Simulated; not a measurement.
# CoF6Pt, PBE +U: a self-consistent calculation at fixed positions

Program: an electronic-structure code (development build), plane waves with its own PAW datasets. The cell is a known structure type with other elements put in, then strained and with its atoms displaced. It was generated, and needn't be a real material.

## Input

Lengths are in Å, energies in eV and positions fractional. Keys for the starting density, mixing and convergence are left out.

```yaml
crystal:
  lattice:
    - [4.849248, 0.005719, -0.045421]
    - [-2.419671, 4.274688, 0.021483]
    - [-2.464985, 1.421678, 4.602164]
  atoms:
    - { symbol: Co, position: [0.502485, 0.518454, 0.494406] }
    - { symbol: F, position: [0.252174, 0.127178, 0.754353] }
    - { symbol: F, position: [0.885104, 0.367815, 0.758632] }
    - { symbol: F, position: [0.632006, 0.760599, 0.758427] }
    - { symbol: F, position: [0.76199, 0.888255, 0.246979] }
    - { symbol: F, position: [0.119659, 0.631609, 0.247283] }
    - { symbol: F, position: [0.36934, 0.238225, 0.246808] }
    - { symbol: Pt, position: [0.007911, 0.003885, 0.017277] }
kpoints:
  mp_grid: { grid: [5, 5, 4], shift: [0.5, 0.5, 0.5] }
magnetization:
  spin_polarized: true
scf:
  occupations: { method: fermi_dirac, width: 0.0241 }
hamiltonian:
  pseudopotentials: { kind: paw }
  xc: pbe
  hubbard: { projectors: atomic, sites: [{ species: Co, l: d, u_eff: 1.33 }] }
basis:
  ecutwfc: 420
```

## Result

- Free energy: -22493.3564 eV per cell, -2811.6695 eV per atom (its zero depends on the PAW datasets)
- Energy extrapolated to zero smearing: -22493.3564 eV per cell
- Valence electrons: 77
- k-points at the start of the run: 50
- Spin: collinear
- Total spin moment of the cell: about 3.0 μB

Electrons near each atom are the smooth valence density's integral over a sphere (radii in Å: Co 1.39, F 0.96, Pt 1.40). The spheres may overlap, only waves up to 11 Å⁻¹ are summed, and the values aren't ionic charges. The spin moments are the program's own, from other spheres that don't overlap.

| Atom | Electrons | Spin moment, μB |
|---|---|---|
| Co 1 | 16.87 | 2.47 |
| F 2 | 6.74 | 0.04 |
| F 3 | 6.79 | 0.03 |
| F 4 | 6.76 | 0.04 |
| F 5 | 6.82 | 0.04 |
| F 6 | 6.81 | 0.05 |
| F 7 | 6.84 | 0.03 |
| Pt 8 | 18.29 | 0.04 |

Eigenvalues of the Hubbard occupation matrices (spin up; spin down):

- Co 1 3d: 0.98 0.98 1.00 1.00 1.00; 0.10 0.18 0.20 0.98 0.98

Long-wave Fourier components of the smooth valence density, as the integral over the cell of the density times exp(-iG·r), in electrons:

| h k l | d, Å | Re | Im |
|---|---|---|---|
| 0 0 1 | 4.579 | 0.58 | -1.94 |
| 0 1 0 | 4.085 | 0.79 | 0.84 |
| 1 -1 -1 | 4.047 | 0.53 | 0.16 |
| 1 0 0 | 4.018 | 0.22 | -0.55 |
| 0 1 1 | 3.630 | 30.3 | -3.11 |
| 1 0 -1 | 3.624 | 30.3 | 0.65 |
| 1 -1 0 | 3.567 | 29.9 | 1.20 |
| 1 -1 -2 | 2.683 | 17.3 | 2.13 |
| 0 1 -1 | 2.679 | 16.7 | -0.61 |
| 1 0 1 | 2.643 | 16.8 | -1.36 |
| 1 1 0 | 2.461 | 5.82 | -1.50 |
| 1 -2 -1 | 2.456 | 6.16 | 2.91 |
| 2 -1 -1 | 2.424 | 6.25 | 1.16 |
| 1 0 -2 | 2.320 | -3.13 | 2.36 |

This state isn't known to be the ground state.
